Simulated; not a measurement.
# Ca2F12Pd2, PBE: a self-consistent calculation at fixed positions

Program: an electronic-structure code (development build), plane waves with its own PAW datasets. The cell is strained, with displaced atoms. It was generated, and needn't be a real material.

## Input

Lengths are in Å, energies in eV and positions fractional. Keys for the starting density, mixing and convergence are left out.

```yaml
crystal:
  lattice:
    - [7.855901, 4.559272, 0.008618]
    - [-2.634202, 4.586238, -0.027415]
    - [-2.609535, 1.51332, 4.922481]
  atoms:
    - { symbol: Ca, position: [0.254928, 0.255278, 0.488392] }
    - { symbol: Ca, position: [0.745759, 0.74728, 0.496175] }
    - { symbol: F, position: [0.125081, 0.9611, 0.789092] }
    - { symbol: F, position: [0.628848, 0.473532, 0.793068] }
    - { symbol: F, position: [0.452683, 0.904627, 0.792598] }
    - { symbol: F, position: [0.965322, 0.410379, 0.791845] }
    - { symbol: F, position: [0.313623, 0.440573, 0.787691] }
    - { symbol: F, position: [0.807181, 0.915126, 0.805958] }
    - { symbol: F, position: [0.372382, 0.535801, 0.20375] }
    - { symbol: F, position: [0.87835, 0.03109, 0.21694] }
    - { symbol: F, position: [0.04802, 0.587409, 0.211053] }
    - { symbol: F, position: [0.544673, 0.104528, 0.207204] }
    - { symbol: F, position: [0.180875, 0.061556, 0.211438] }
    - { symbol: F, position: [0.681514, 0.565256, 0.202636] }
    - { symbol: Pd, position: [0.000226, 0.99092, 0.002064] }
    - { symbol: Pd, position: [0.50469, 0.495595, 0.006547] }
kpoints:
  mp_grid: { grid: [2, 4, 4], shift: [0.5, 0.0, 0.5] }
magnetization:
  spin_polarized: false
scf:
  occupations: { method: fermi_dirac }
  lower_state_search: "off"
hamiltonian:
  pseudopotentials: { kind: paw }
  xc: pbe
basis:
  ecutwfc: 420
```

## Result

- Free energy: -27282.7796 eV per cell, -1705.1737 eV per atom (its zero depends on the PAW datasets)
- Energy extrapolated to zero smearing: -27282.7795 eV per cell
- Valence electrons: 140
- k-points at the start of the run: 16
- Spin: not polarised

Electrons near each atom are the smooth valence density's integral over a sphere (radii in Å: Ca 1.40, F 0.96, Pd 1.40). The spheres may overlap, only waves up to 11 Å⁻¹ are summed, and the values aren't ionic charges.

| Atom | Electrons |
|---|---|
| Ca 1 | 8.54 |
| Ca 2 | 8.51 |
| F 3 | 6.68 |
| F 4 | 6.71 |
| F 5 | 6.70 |
| F 6 | 6.66 |
| F 7 | 6.67 |
| F 8 | 6.67 |
| F 9 | 6.71 |
| F 10 | 6.69 |
| F 11 | 6.71 |
| F 12 | 6.74 |
| F 13 | 6.70 |
| F 14 | 6.73 |
| Pd 15 | 17.92 |
| Pd 16 | 18.25 |

Long-wave Fourier components of the smooth valence density, as its integral over the cell times exp(-iG·r), in electrons:

| h k l | d, Å | Re | Im |
|---|---|---|---|
| 1 0 0 | 8.689 | -0.30 | -0.18 |
| 1 0 -1 | 4.958 | 0.07 | 0.95 |
| 0 0 1 | 4.937 | 34.7 | -1.59 |
| 0 1 0 | 4.682 | -1.34 | 1.77 |
| 0 1 1 | 4.642 | -2.18 | 0.94 |
| 1 1 0 | 4.385 | 18.0 | 1.09 |
| 1 -1 -1 | 4.347 | 19.5 | 0.02 |
| 2 0 0 | 4.344 | 17.5 | -2.42 |
| 1 -1 0 | 3.901 | 47.8 | -1.38 |
| 1 1 1 | 3.881 | 48.1 | -1.20 |
| 2 0 -1 | 3.868 | 45.8 | -0.28 |
| 1 0 1 | 3.839 | -0.17 | 0.96 |
| 2 1 0 | 3.432 | 0.29 | -0.01 |
| 2 -1 -1 | 3.412 | 0.71 | 1.07 |

This state isn't known to be the ground state.
